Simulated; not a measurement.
# Mn2, revPBE: a self-consistent calculation at fixed positions

Program: an electronic-structure code (development build), plane waves with its own PAW datasets. The cell is a known structure type with other elements put in, at an estimated volume. It was generated, and needn't be a real material.

## Input

Lengths are in Å, energies in eV and positions fractional. Keys for the starting density, mixing and convergence are left out.

```yaml
crystal:
  lattice:
    - [2.64694462, 0.0, 0.0]
    - [0.0, 2.64694462, 0.0]
    - [0.0, 0.0, 3.74334498]
  atoms:
    - { symbol: Mn, position: [0.0, 0.0, 0.0], spin: 2.76, spin_axis: [-0.55437, 0.83223, -0.00786] }
    - { symbol: Mn, position: [0.5, 0.5, 0.5], spin: 2.76, spin_axis: [-0.18568, -0.44414, 0.8765] }
kpoints:
  mp_grid: { grid: [7, 7, 5], shift: [0.0, 0.0, 0.5] }
magnetization:
  noncollinear: true
  spin_orbit: false
scf:
  occupations: { method: fermi_dirac }
hamiltonian:
  pseudopotentials: { kind: paw }
  xc: revpbe
basis:
  ecutwfc: 420
```

## Result

The moments were held by a constraint that the input above leaves out: spin_locking {"lock_directions": true}.

- Free energy: -7803.9404 eV per cell, -3901.9702 eV per atom (its zero depends on the PAW datasets)
- Energy extrapolated to zero smearing: -7803.8944 eV per cell
- Valence electrons: 30
- k-points at the start of the run: 30
- Spin: spinor wavefunctions
- Total spin moment of the cell: about (-1.8, 1.0, 2.1) μB

Electrons near each atom are the smooth valence density's integral over a sphere (radii in Å: Mn 1.40). The spheres may overlap, only waves up to 11 Å⁻¹ are summed, and the values aren't ionic charges. The spin moments are the program's own, under a smooth weight round each atom that overlaps its neighbours', so an atom can show some of a neighbour's spin and they needn't add up to the total.

| Atom | Electrons | Spin moment (x, y, z), μB |
|---|---|---|
| Mn 1 | 14.61 | -1.28, 1.90, 0.01 |
| Mn 2 | 14.61 | -0.45, -0.99, 2.01 |

Long-wave Fourier components of the smooth valence density, as its integral over the cell times exp(-iG·r), in electrons:

| h k l | d, Å | Re | Im |
|---|---|---|---|
| 0 1 1 | 2.161 | 16.0 | 0.00 |
| 0 1 -1 | 2.161 | 16.0 | 0.00 |
| 1 0 1 | 2.161 | 16.0 | 0.00 |
| 1 0 -1 | 2.161 | 16.0 | 0.00 |
| 1 1 0 | 1.872 | 13.9 | 0.00 |
| 1 -1 0 | 1.872 | 13.9 | 0.00 |
| 0 0 2 | 1.872 | 13.9 | 0.00 |
| 0 2 0 | 1.323 | 8.38 | 0.00 |
| 2 0 0 | 1.323 | 8.38 | 0.00 |
| 1 1 2 | 1.323 | 8.43 | 0.00 |
| 1 1 -2 | 1.323 | 8.43 | 0.00 |
| 1 -1 2 | 1.323 | 8.43 | 0.00 |
| 1 -1 -2 | 1.323 | 8.43 | 0.00 |
| 1 2 1 | 1.129 | 5.83 | 0.00 |
